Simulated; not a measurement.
# F6TiRb2K, LDA +U: a self-consistent calculation at fixed positions

Program: an electronic-structure code (development build), plane waves with its own PAW datasets. The cell matches entry 1540114 of the Crystallography Open Database, at 0.997 times its volume per atom.

## Input

Lengths are in Å, energies in eV and positions fractional. Keys for the starting density, mixing and convergence are left out.

```yaml
crystal:
  lattice:
    - [0.0, 4.450724, 4.450724]
    - [4.450724, 0.0, 4.450724]
    - [4.450724, 4.450724, 0.0]
  atoms:
    - { symbol: F, position: [0.7807, 0.2193, 0.2193] }
    - { symbol: F, position: [0.2193, 0.7807, 0.2193] }
    - { symbol: F, position: [0.2193, 0.7807, 0.7807] }
    - { symbol: F, position: [0.7807, 0.2193, 0.7807] }
    - { symbol: F, position: [0.2193, 0.2193, 0.7807] }
    - { symbol: F, position: [0.7807, 0.7807, 0.2193] }
    - { symbol: Ti, position: [0.0, 0.0, 0.0] }
    - { symbol: Rb, position: [0.25, 0.25, 0.25] }
    - { symbol: Rb, position: [0.75, 0.75, 0.75] }
    - { symbol: K, position: [0.5, 0.5, 0.5] }
kpoints:
  mp_grid: { grid: [4, 4, 4], shift: [0.0, 0.0, 0.0] }
magnetization:
  spin_polarized: true
scf:
  occupations: { method: gaussian, width: 0.0147 }
hamiltonian:
  pseudopotentials: { kind: paw }
  xc: lda
  hubbard:
    projectors: all-electron-ortho-atomic
    sites: [{ species: Ti, l: d, u_eff: 1.6 }]
    double_counting: amf
basis:
  ecutwfc: 420
```

## Result

- Free energy: -15064.8672 eV per cell, -1506.4867 eV per atom (its zero depends on the PAW datasets)
- Energy extrapolated to zero smearing: -15064.8672 eV per cell
- Valence electrons: 81
- k-points at the start of the run: 36 (the crystal's symmetry wasn't imposed)
- Spin: collinear
- Total spin moment of the cell: about 1.0 μB

Electrons near each atom are the smooth valence density's integral over a sphere (radii in Å: F 0.96, Ti 1.40, Rb 1.40, K 1.40). The spheres may overlap, only waves up to 11 Å⁻¹ are summed, and the values aren't ionic charges. The spin moments are the program's own, from other spheres that don't overlap.

| Atom | Electrons | Spin moment, μB |
|---|---|---|
| F 1 | 6.70 | 0.01 |
| F 2 | 6.70 | 0.02 |
| F 3 | 6.70 | 0.01 |
| F 4 | 6.70 | 0.02 |
| F 5 | 6.70 | 0.01 |
| F 6 | 6.70 | 0.01 |
| Ti 7 | 11.87 | 0.67 |
| Rb 8 | 7.42 | 0.00 |
| Rb 9 | 7.42 | 0.00 |
| K 10 | 7.94 | 0.00 |

Eigenvalues of the Hubbard occupation matrices (spin up; spin down):

- Ti 7 3d: 0.12 0.12 0.20 0.20 0.99; 0.10 0.11 0.12 0.19 0.20

Long-wave Fourier components of the smooth valence density, as its integral over the cell times exp(-iG·r), in electrons:

| h k l | d, Å | Re | Im |
|---|---|---|---|
| 0 0 1 | 5.139 | 10.1 | 0.00 |
| 0 1 0 | 5.139 | 10.1 | 0.00 |
| 1 0 0 | 5.139 | 10.1 | 0.00 |
| 1 1 1 | 5.139 | 10.1 | 0.00 |
| 0 1 1 | 4.451 | 17.4 | 0.00 |
| 1 0 1 | 4.451 | 17.3 | 0.00 |
| 1 1 0 | 4.451 | 17.4 | 0.00 |
| 0 1 -1 | 3.147 | 11.9 | 0.00 |
| 1 0 -1 | 3.147 | 11.9 | 0.00 |
| 1 1 2 | 3.147 | 11.9 | 0.00 |
| 1 2 1 | 3.147 | 12.1 | 0.00 |
| 1 -1 0 | 3.147 | 11.9 | 0.00 |
| 2 1 1 | 3.147 | 11.9 | 0.00 |
| 0 1 2 | 2.684 | 0.34 | 0.00 |

This state isn't known to be the ground state.
